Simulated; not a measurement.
# Bi2Rb2S, r2SCAN: a self-consistent calculation at fixed positions

Program: an electronic-structure code (development build), plane waves with its own PAW datasets. The cell is a known structure type with other elements put in, at an estimated volume. It was generated, and needn't be a real material.

## Input

Lengths are in Å, energies in eV and positions fractional. Keys for the starting density, mixing and convergence are left out.

```yaml
crystal:
  lattice:
    - [0.0, -2.338339, 3.929988]
    - [0.957419, -2.13335, -3.929988]
    - [10.921333, 0.0, 0.0]
  atoms:
    - { symbol: Bi, position: [0.608, 0.216, 0.176] }
    - { symbol: Bi, position: [0.392, 0.784, 0.824] }
    - { symbol: Rb, position: [0.212, 0.424, 0.364] }
    - { symbol: Rb, position: [0.788, 0.576, 0.636] }
    - { symbol: S, position: [0.0, 0.0, 0.0] }
kpoints:
  mp_grid: { grid: [5, 5, 2], shift: [0.0, 0.5, 0.5] }
magnetization:
  spin_polarized: false
scf:
  occupations: { method: fermi_dirac, width: 0.0217 }
  lower_state_search: "off"
hamiltonian:
  pseudopotentials: { kind: paw }
  xc: r2scan
basis:
  ecutwfc: 500
```

## Result

- Free energy: -32281.7802 eV per cell, -6456.3560 eV per atom (its zero depends on the PAW datasets)
- Energy extrapolated to zero smearing: -32281.7781 eV per cell
- Valence electrons: 54
- k-points at the start of the run: 15
- Spin: not polarised

Electrons near each atom are the smooth valence density's integral over a sphere (radii in Å: Bi 1.40, Rb 1.40, S 1.32). The spheres may overlap, only waves up to 11 Å⁻¹ are summed, and the values aren't ionic charges.

| Atom | Electrons |
|---|---|
| Bi 1 | 12.76 |
| Bi 2 | 12.76 |
| Rb 3 | 7.52 |
| Rb 4 | 7.52 |
| S 5 | 4.88 |

Long-wave Fourier components of the smooth valence density, as its integral over the cell times exp(-iG·r), in electrons:

| h k l | d, Å | Re | Im |
|---|---|---|---|
| 0 0 1 | 10.597 | 7.58 | 0.00 |
| 0 0 2 | 5.299 | -11.6 | 0.00 |
| 1 0 0 | 3.930 | -9.46 | 0.00 |
| 0 1 1 | 3.930 | -9.48 | 0.00 |
| 1 -1 0 | 3.930 | -9.46 | 0.00 |
| 1 0 1 | 3.843 | -1.60 | 0.00 |
| 0 1 0 | 3.843 | -1.60 | 0.00 |
| 1 -1 -1 | 3.843 | -1.60 | 0.00 |
| 0 1 2 | 3.545 | -7.76 | 0.00 |
| 1 0 -1 | 3.545 | -7.75 | 0.00 |
| 1 -1 1 | 3.545 | -7.75 | 0.00 |
| 0 0 3 | 3.533 | -6.37 | 0.00 |
| 1 0 2 | 3.362 | 28.9 | 0.00 |
| 1 -1 -2 | 3.362 | 28.9 | 0.00 |

This state isn't known to be the ground state.
